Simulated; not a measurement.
# Y2C3, PBE: a self-consistent calculation at fixed positions

Program: an electronic-structure code (development build), plane waves with its own PAW datasets. The cell is a crystal's, with a point defect. It was generated, and needn't be a real material.

## Input

Lengths are in Å, energies in eV and positions fractional. Keys for the starting density, mixing and convergence are left out.

```yaml
crystal:
  lattice:
    - [-1.82701, 5.395749, 3.080694]
    - [3.663086, -0.022398, 0.045315]
    - [1.782213, 1.807377, -3.12299]
  atoms:
    - { symbol: "Y", position: [0.006225, 0.030808, 0.999425] }
    - { symbol: "Y", position: [0.493125, 0.013708, 0.507841] }
    - { symbol: C, position: [0.210539, 0.379965, 0.377219] }
    - { symbol: C, position: [0.689951, 0.377746, 0.916626] }
    - { symbol: C, position: [0.804584, 0.628486, 0.578705] }
kpoints:
  mp_grid: { grid: [3, 6, 5], shift: [0.0, 0.5, 0.0] }
magnetization:
  spin_polarized: false
scf:
  occupations: { method: fermi_dirac }
  lower_state_search: "off"
hamiltonian:
  pseudopotentials: { kind: paw }
  xc: pbe
basis:
  ecutwfc: 420
```

## Result

- Free energy: -8449.8826 eV per cell, -1689.9765 eV per atom (its zero depends on the PAW datasets)
- Energy extrapolated to zero smearing: -8449.8600 eV per cell
- Valence electrons: 34
- k-points at the start of the run: 45
- Spin: not polarised

Electrons near each atom are the smooth valence density's integral over a sphere (radii in Å: Y 1.40, C 1.06). The spheres may overlap, only waves up to 11 Å⁻¹ are summed, and the values aren't ionic charges.

| Atom | Electrons |
|---|---|
| Y 1 | 8.90 |
| Y 2 | 8.89 |
| C 3 | 3.47 |
| C 4 | 3.97 |
| C 5 | 3.93 |

Long-wave Fourier components of the smooth valence density, as its integral over the cell times exp(-iG·r), in electrons:

| h k l | d, Å | Re | Im |
|---|---|---|---|
| 1 0 0 | 6.215 | 0.81 | 2.32 |
| 0 0 1 | 3.632 | -2.17 | 0.86 |
| 0 1 0 | 3.196 | 5.74 | -3.33 |
| 1 -1 0 | 3.195 | 1.46 | -2.19 |
| 1 0 1 | 3.138 | 5.15 | 0.98 |
| 1 0 -1 | 3.134 | 12.8 | 2.56 |
| 0 1 1 | 3.132 | 0.05 | -2.56 |
| 1 -1 -1 | 3.129 | 4.49 | 1.00 |
| 2 0 0 | 3.107 | 5.03 | -1.28 |
| 1 1 0 | 2.586 | -1.73 | -1.23 |
| 2 -1 0 | 2.583 | 14.4 | 0.92 |
| 1 1 1 | 2.552 | 14.1 | -0.89 |
| 2 -1 -1 | 2.547 | -0.73 | -0.81 |
| 2 0 1 | 2.363 | 0.64 | -2.06 |

This state isn't known to be the ground state.
